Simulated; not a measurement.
# Ni2SmP2, PBE: a self-consistent calculation at fixed positions

Program: an electronic-structure code (development build), plane waves with its own PAW datasets. The cell is strained, with displaced atoms. It was generated, and needn't be a real material.

## Input

Lengths are in Å, energies in eV and positions fractional. Keys for the starting density, mixing and convergence are left out.

```yaml
crystal:
  lattice:
    - [-0.010926, 3.958649, 0.074288]
    - [4.110533, -0.010926, 0.009599]
    - [2.038288, 1.884741, -4.67346]
  atoms:
    - { symbol: Ni, position: [0.73035, 0.198555, 0.545529] }
    - { symbol: Ni, position: [0.377619, 0.727876, 0.46024] }
    - { symbol: Sm, position: [0.992761, 0.019911, 0.965234] }
    - { symbol: P, position: [0.344104, 0.395048, 0.190929] }
    - { symbol: P, position: [0.614181, 0.563795, 0.794485] }
kpoints:
  mp_grid: { grid: [5, 5, 4], shift: [0.5, 0.5, 0.5] }
magnetization:
  spin_polarized: false
scf:
  occupations: { method: fermi_dirac }
  lower_state_search: "off"
hamiltonian:
  pseudopotentials: { kind: paw }
  xc: pbe
basis:
  ecutwfc: 420
```

## Result

- Free energy: -21433.9214 eV per cell, -4286.7843 eV per atom (its zero depends on the PAW datasets)
- Energy extrapolated to zero smearing: -21433.5385 eV per cell
- Valence electrons: 62
- k-points at the start of the run: 50
- Spin: not polarised

Electrons near each atom are the smooth valence density's integral over a sphere (radii in Å: Ni 1.38, Sm 1.40, P 1.39). The spheres may overlap, only waves up to 11 Å⁻¹ are summed, and the values aren't ionic charges.

| Atom | Electrons |
|---|---|
| Ni 1 | 17.80 |
| Ni 2 | 17.79 |
| Sm 3 | 13.85 |
| P 4 | 5.12 |
| P 5 | 5.34 |

Long-wave Fourier components of the smooth valence density, as the integral over the cell of the density times exp(-iG·r), in electrons:

| h k l | d, Å | Re | Im |
|---|---|---|---|
| 0 0 1 | 4.713 | -16.8 | 3.30 |
| 0 1 0 | 3.775 | 8.63 | -1.29 |
| 0 1 1 | 3.761 | 11.7 | 1.37 |
| 1 0 0 | 3.698 | -5.53 | 4.48 |
| 1 0 1 | 3.600 | 10.7 | -0.14 |
| 1 -1 0 | 2.858 | -9.73 | 14.9 |
| 1 1 1 | 2.843 | -14.2 | 5.30 |
| 1 0 -1 | 2.507 | 23.7 | -6.33 |
| 0 1 -1 | 2.502 | -1.44 | -4.53 |
| 0 1 2 | 2.490 | -2.98 | 0.29 |
| 1 -1 -1 | 2.470 | 23.7 | -10.6 |
| 1 1 0 | 2.468 | 28.0 | -2.70 |
| 1 -1 1 | 2.419 | 27.4 | -10.8 |
| 1 0 2 | 2.417 | 7.63 | 2.47 |

This state isn't known to be the ground state. Spin polarisation was switched off, and a magnetic state may lie much lower.
